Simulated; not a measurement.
# Ca2Mn2P2F2, PBEsol with spin-orbit coupling: a self-consistent calculation at fixed positions

Program: an electronic-structure code (development build), plane waves with its own PAW datasets. The cell is a known structure type with other elements put in, at an estimated volume. It was generated, and needn't be a real material.

## Input

Lengths are in Å, energies in eV and positions fractional. Keys for the starting density, mixing and convergence are left out.

```yaml
crystal:
  lattice:
    - [3.856379, 0.0, 0.0]
    - [0.0, 3.856379, 0.0]
    - [0.0, 0.0, 8.566679]
  atoms:
    - { symbol: Ca, position: [0.5, 0.0, 0.16119] }
    - { symbol: Ca, position: [0.0, 0.5, 0.83881] }
    - { symbol: Mn, position: [0.0, 0.0, 0.5], spin: 4.5, spin_axis: [0.0, 0.0, 1.0] }
    - { symbol: Mn, position: [0.5, 0.5, 0.5], spin: -4.5, spin_axis: [0.0, 0.0, 1.0] }
    - { symbol: P, position: [0.0, 0.5, 0.3411] }
    - { symbol: P, position: [0.5, 0.0, 0.6589] }
    - { symbol: F, position: [0.0, 0.0, 0.0] }
    - { symbol: F, position: [0.5, 0.5, 0.0] }
kpoints:
  mp_grid: { grid: [5, 5, 2], shift: [0.5, 0.5, 0.5] }
magnetization:
  noncollinear: true
  spin_orbit: true
scf:
  occupations: { method: fermi_dirac }
hamiltonian:
  pseudopotentials: { kind: paw_fr }
  xc: pbesol
basis:
  ecutwfc: 420
```

## Result

- Free energy: -14416.3658 eV per cell, -1802.0457 eV per atom (its zero depends on the PAW datasets)
- Energy extrapolated to zero smearing: -14416.3260 eV per cell
- Valence electrons: 74
- k-points at the start of the run: 9
- Spin: spinor wavefunctions
- Total spin moment of the cell: about (0.0, 0.0, 0.0) μB

Electrons near each atom are the smooth valence density's integral over a sphere (radii in Å: Ca 1.40, Mn 1.40, P 1.39, F 0.96). The spheres may overlap, only waves up to 11 Å⁻¹ are summed, and the values aren't ionic charges. The spin moments are the program's own, under a smooth weight round each atom that overlaps its neighbours', so an atom can show some of a neighbour's spin and they needn't add up to the total.

| Atom | Electrons | Spin moment (x, y, z), μB |
|---|---|---|
| Ca 1 | 8.45 | 0.00, 0.00, 0.00 |
| Ca 2 | 8.45 | 0.00, 0.00, 0.00 |
| Mn 3 | 14.76 | 0.00, 0.00, 2.61 |
| Mn 4 | 14.76 | 0.00, 0.00, -2.61 |
| P 5 | 4.81 | 0.00, 0.00, 0.00 |
| P 6 | 4.81 | 0.00, 0.00, 0.00 |
| F 7 | 6.71 | 0.00, 0.00, -0.01 |
| F 8 | 6.71 | 0.00, 0.00, 0.01 |

Long-wave Fourier components of the smooth valence density, as its integral over the cell times exp(-iG·r), in electrons:

| h k l | d, Å | Re | Im |
|---|---|---|---|
| 0 0 1 | 8.567 | -10.1 | 0.00 |
| 0 0 2 | 4.283 | 28.4 | 0.00 |
| 0 1 1 | 3.517 | 0.00 | -6.64 |
| 0 1 -1 | 3.517 | 0.00 | 6.64 |
| 1 0 1 | 3.517 | 0.00 | 6.64 |
| 1 0 -1 | 3.517 | 0.00 | -6.64 |
| 0 1 2 | 2.866 | 0.00 | -12.6 |
| 0 1 -2 | 2.866 | 0.00 | 12.6 |
| 1 0 2 | 2.866 | 0.00 | 12.6 |
| 1 0 -2 | 2.866 | 0.00 | -12.6 |
| 0 0 3 | 2.856 | -16.9 | 0.00 |
| 1 1 0 | 2.727 | 16.7 | 0.00 |
| 1 -1 0 | 2.727 | 16.7 | 0.00 |
| 1 1 1 | 2.598 | -12.6 | 0.00 |

This state isn't known to be the ground state.
